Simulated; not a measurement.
# TeTh2N2, PBE with spin-orbit coupling: a self-consistent calculation at fixed positions

Program: an electronic-structure code (development build), plane waves with its own PAW datasets. The cell is a known structure type with other elements put in, at an estimated volume. It was generated, and needn't be a real material.

## Input

Lengths are in Å, energies in eV and positions fractional. Keys for the starting density, mixing and convergence are left out.

```yaml
crystal:
  lattice:
    - [0.0, 4.191575, 0.0]
    - [4.191575, 0.0, 0.0]
    - [2.095788, 2.095788, -6.646082]
  atoms:
    - { symbol: Te, position: [0.0, 0.0, 0.0] }
    - { symbol: Th, position: [0.3399, 0.3399, 0.3202] }
    - { symbol: Th, position: [0.6601, 0.6601, 0.6798] }
    - { symbol: "N", position: [0.75, 0.25, 0.5] }
    - { symbol: "N", position: [0.25, 0.75, 0.5] }
kpoints:
  mp_grid: { grid: [5, 5, 3], shift: [0.0, 0.0, 0.5] }
magnetization:
  noncollinear: true
  spin_orbit: true
scf:
  occupations: { method: cold, width: 0.122 }
hamiltonian:
  pseudopotentials: { kind: paw_fr }
  xc: pbe
basis:
  ecutwfc: 420
```

## Result

- Free energy: -34373.3295 eV per cell, -6874.6659 eV per atom (its zero depends on the PAW datasets)
- Energy extrapolated to zero smearing: -34373.3295 eV per cell
- Valence electrons: 50
- k-points at the start of the run: 24
- Spin: spinor wavefunctions, with every site's spin moment under 0.01 μB

Electrons near each atom are the smooth valence density's integral over a sphere (radii in Å: Te 1.40, Th 1.40, N 1.02). The spheres may overlap, only waves up to 11 Å⁻¹ are summed, and the values aren't ionic charges.

| Atom | Electrons |
|---|---|
| Te 1 | 14.14 |
| Th 2 | 8.57 |
| Th 3 | 8.57 |
| N 4 | 4.90 |
| N 5 | 4.90 |

Long-wave Fourier components of the smooth valence density, as its integral over the cell times exp(-iG·r), in electrons:

| h k l | d, Å | Re | Im |
|---|---|---|---|
| 0 0 1 | 6.646 | -3.29 | 0.00 |
| 0 1 0 | 3.998 | 5.24 | 0.00 |
| 0 1 1 | 3.998 | 5.24 | 0.00 |
| 1 0 0 | 3.998 | 5.24 | 0.00 |
| 1 0 1 | 3.998 | 5.24 | 0.00 |
| 0 0 2 | 3.323 | 12.0 | 0.00 |
| 0 1 2 | 3.045 | 17.5 | 0.00 |
| 0 1 -1 | 3.045 | 17.5 | 0.00 |
| 1 0 2 | 3.045 | 17.5 | 0.00 |
| 1 0 -1 | 3.045 | 17.5 | 0.00 |
| 1 -1 0 | 2.964 | 9.79 | 0.00 |
| 1 1 1 | 2.964 | 9.79 | 0.00 |
| 1 -1 1 | 2.707 | 12.3 | 0.00 |
| 1 -1 -1 | 2.707 | 12.3 | 0.00 |

This state isn't known to be the ground state.
